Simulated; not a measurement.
# V2F4, PBE +U with spin-orbit coupling: a self-consistent calculation at fixed positions

Program: an electronic-structure code (development build), plane waves with its own PAW datasets. The cell is a known structure type with other elements put in, at an estimated volume. It was generated, and needn't be a real material.

## Input

Lengths are in Å, energies in eV and positions fractional. Keys for the starting density, mixing and convergence are left out.

```yaml
crystal:
  lattice:
    - [4.98141549, 0.0, 0.0]
    - [0.0, 4.98141549, 0.0]
    - [0.0, 0.0, 3.27454183]
  atoms:
    - { symbol: V, position: [0.0, 0.0, 0.0] }
    - { symbol: V, position: [0.5, 0.5, 0.5] }
    - { symbol: F, position: [0.304, 0.304, 0.0] }
    - { symbol: F, position: [0.696, 0.696, 0.0] }
    - { symbol: F, position: [0.804, 0.196, 0.5] }
    - { symbol: F, position: [0.196, 0.804, 0.5] }
kpoints:
  mp_grid: { grid: [4, 4, 6], shift: [0.0, 0.0, 0.0] }
magnetization:
  noncollinear: true
  spin_orbit: true
scf:
  occupations: { method: gaussian, width: 0.0808 }
hamiltonian:
  pseudopotentials: { kind: paw_fr }
  xc: pbe
  hubbard:
    projectors: all-electron-ortho-atomic
    sites: [{ species: V, l: d, u_eff: 4.21 }]
basis:
  ecutwfc: 420
```

## Result

- Free energy: -9054.0370 eV per cell, -1509.0062 eV per atom (its zero depends on the PAW datasets)
- Energy extrapolated to zero smearing: -9054.0363 eV per cell
- Valence electrons: 54
- k-points at the start of the run: 52 (the crystal's symmetry wasn't imposed)
- Spin: spinor wavefunctions, with every site's spin moment under 0.01 μB

Electrons near each atom are the smooth valence density's integral over a sphere (radii in Å: V 1.40, F 0.96). The spheres may overlap, only waves up to 11 Å⁻¹ are summed, and the values aren't ionic charges.

| Atom | Electrons |
|---|---|
| V 1 | 11.94 |
| V 2 | 11.94 |
| F 3 | 6.73 |
| F 4 | 6.73 |
| F 5 | 6.73 |
| F 6 | 6.73 |

Eigenvalues of the Hubbard occupation matrices (spin and orbital together):

- V 1 3d: 0.03 0.03 0.09 0.09 0.09 0.09 0.51 0.51 1.00 1.00
- V 2 3d: 0.03 0.03 0.09 0.09 0.09 0.09 0.51 0.51 1.00 1.00

Long-wave Fourier components of the smooth valence density, as its integral over the cell times exp(-iG·r), in electrons:

| h k l | d, Å | Re | Im |
|---|---|---|---|
| 1 1 0 | 3.522 | 20.8 | 0.00 |
| 1 -1 0 | 3.522 | 20.8 | 0.00 |
| 0 1 1 | 2.736 | 8.66 | 0.00 |
| 0 1 -1 | 2.736 | 8.66 | 0.00 |
| 1 0 1 | 2.736 | 8.66 | 0.00 |
| 1 0 -1 | 2.736 | 8.66 | 0.00 |
| 0 2 0 | 2.491 | -0.67 | 0.00 |
| 2 0 0 | 2.491 | -0.67 | 0.00 |
| 1 1 1 | 2.398 | -16.8 | 0.00 |
| 1 1 -1 | 2.398 | -16.8 | 0.00 |
| 1 -1 1 | 2.398 | 16.8 | 0.00 |
| 1 -1 -1 | 2.398 | 16.8 | 0.00 |
| 1 2 0 | 2.228 | 10.5 | 0.00 |
| 1 -2 0 | 2.228 | -10.5 | 0.00 |

A later search on this cell and these settings reached a state 1008 meV per atom lower, so the state above isn't the ground state.
